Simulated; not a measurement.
# Ni2Cl4, a composed functional: a self-consistent calculation at fixed positions

Program: an electronic-structure code (development build), plane waves with its own PAW datasets. The cell is a known structure type with other elements put in, at an estimated volume. It was generated, and needn't be a real material.

## Input

Lengths are in Å, energies in eV and positions fractional. Keys for the starting density, mixing and convergence are left out.

```yaml
crystal:
  lattice:
    - [5.784838, 0.0, 0.0]
    - [0.0, 5.960979, 0.0]
    - [0.0, 0.0, 3.893641]
  atoms:
    - { symbol: Ni, position: [0.0, 0.0, 0.0] }
    - { symbol: Ni, position: [0.5, 0.5, 0.5] }
    - { symbol: Cl, position: [0.275, 0.325, 0.0] }
    - { symbol: Cl, position: [0.725, 0.675, 0.0] }
    - { symbol: Cl, position: [0.775, 0.175, 0.5] }
    - { symbol: Cl, position: [0.225, 0.825, 0.5] }
kpoints:
  mp_grid: { grid: [3, 3, 5], shift: [0.5, 0.5, 0.5] }
magnetization:
  spin_polarized: false
scf:
  occupations: { method: gaussian, width: 0.0143 }
  lower_state_search: "off"
hamiltonian:
  pseudopotentials: { kind: paw }
  xc:
    exchange: { pbe: { weight: 1.0, kappa: 0.497, mu: 0.115 } }
    correlation: pbe
basis:
  ecutwfc: 420
```

## Result

- Free energy: -15808.0366 eV per cell, -2634.6728 eV per atom (its zero depends on the PAW datasets)
- Energy extrapolated to zero smearing: -15808.0356 eV per cell
- Valence electrons: 64
- k-points at the start of the run: 12
- Spin: not polarised

Electrons near each atom are the smooth valence density's integral over a sphere (radii in Å: Ni 1.38, Cl 1.28). The spheres may overlap, only waves up to 11 Å⁻¹ are summed, and the values aren't ionic charges.

| Atom | Electrons |
|---|---|
| Ni 1 | 17.01 |
| Ni 2 | 17.01 |
| Cl 3 | 6.08 |
| Cl 4 | 6.08 |
| Cl 5 | 6.08 |
| Cl 6 | 6.08 |

Long-wave Fourier components of the smooth valence density, as the integral over the cell of the density times exp(-iG·r), in electrons:

| h k l | d, Å | Re | Im |
|---|---|---|---|
| 1 1 0 | 4.151 | 31.6 | 0.00 |
| 1 -1 0 | 4.151 | 31.6 | 0.00 |
| 0 1 1 | 3.260 | 21.0 | 0.00 |
| 0 1 -1 | 3.260 | 21.0 | 0.00 |
| 1 0 1 | 3.230 | 25.4 | 0.00 |
| 1 0 -1 | 3.230 | 25.4 | 0.00 |
| 0 2 0 | 2.981 | 19.0 | 0.00 |
| 2 0 0 | 2.892 | 14.2 | 0.00 |
| 1 1 1 | 2.840 | -11.1 | 0.00 |
| 1 1 -1 | 2.840 | -11.1 | 0.00 |
| 1 -1 1 | 2.840 | 11.1 | 0.00 |
| 1 -1 -1 | 2.840 | 11.1 | 0.00 |
| 1 2 0 | 2.650 | 8.91 | 0.00 |
| 1 -2 0 | 2.650 | -8.91 | 0.00 |

This state isn't known to be the ground state. Spin polarisation was switched off, and a magnetic state may lie much lower.
